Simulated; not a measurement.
# O4Ge2, PBE: a self-consistent calculation at fixed positions

Program: an electronic-structure code (development build), plane waves with its own PAW datasets. The cell is a known structure type with other elements put in, then strained and with its atoms displaced. It was generated, and needn't be a real material.

## Input

Lengths are in Å, energies in eV and positions fractional. Keys for the starting density, mixing and convergence are left out.

```yaml
crystal:
  lattice:
    - [0.022803, 3.594384, 0.02661]
    - [3.584959, 0.022803, -0.019256]
    - [1.837384, 1.762297, -6.181814]
  atoms:
    - { symbol: O, position: [0.514119, 0.994845, 0.013304] }
    - { symbol: O, position: [0.984205, 0.53008, 0.995946] }
    - { symbol: O, position: [0.29687, 0.344808, 0.352013] }
    - { symbol: O, position: [0.725624, 0.639859, 0.680891] }
    - { symbol: Ge, position: [0.108793, 0.161764, 0.733352] }
    - { symbol: Ge, position: [0.867557, 0.847321, 0.28267] }
kpoints:
  mp_grid: { grid: [5, 5, 3], shift: [0.5, 0.5, 0.5] }
magnetization:
  spin_polarized: false
scf:
  occupations: { method: fermi_dirac }
  lower_state_search: "off"
hamiltonian:
  pseudopotentials: { kind: paw }
  xc: pbe
basis:
  ecutwfc: 420
```

## Result

- Free energy: -10848.8884 eV per cell, -1808.1481 eV per atom (its zero depends on the PAW datasets)
- Energy extrapolated to zero smearing: -10848.8131 eV per cell
- Valence electrons: 52
- k-points at the start of the run: 38
- Spin: not polarised

Electrons near each atom are the smooth valence density's integral over a sphere (radii in Å: O 0.95, Ge 1.40). The spheres may overlap, only waves up to 11 Å⁻¹ are summed, and the values aren't ionic charges.

| Atom | Electrons |
|---|---|
| O 1 | 5.30 |
| O 2 | 5.29 |
| O 3 | 5.38 |
| O 4 | 5.39 |
| Ge 5 | 12.31 |
| Ge 6 | 12.21 |

Long-wave Fourier components of the smooth valence density, as the integral over the cell of the density times exp(-iG·r), in electrons:

| h k l | d, Å | Re | Im |
|---|---|---|---|
| 0 0 1 | 6.185 | 1.66 | 0.45 |
| 1 0 0 | 3.465 | 12.6 | 2.12 |
| 0 1 1 | 3.453 | 11.4 | -0.47 |
| 1 0 1 | 3.437 | 4.68 | 2.87 |
| 0 1 0 | 3.433 | 5.48 | 0.46 |
| 0 0 2 | 3.092 | -13.6 | 2.22 |
| 1 0 -1 | 2.729 | -6.39 | -1.21 |
| 0 1 2 | 2.720 | -5.88 | 0.54 |
| 0 1 -1 | 2.691 | -8.13 | 2.20 |
| 1 0 2 | 2.689 | -8.39 | -0.12 |
| 1 1 1 | 2.554 | 17.3 | -0.25 |
| 1 -1 0 | 2.522 | 16.2 | 0.25 |
| 1 1 0 | 2.363 | -14.6 | 0.51 |
| 1 1 2 | 2.359 | -11.8 | 1.68 |

This state isn't known to be the ground state.
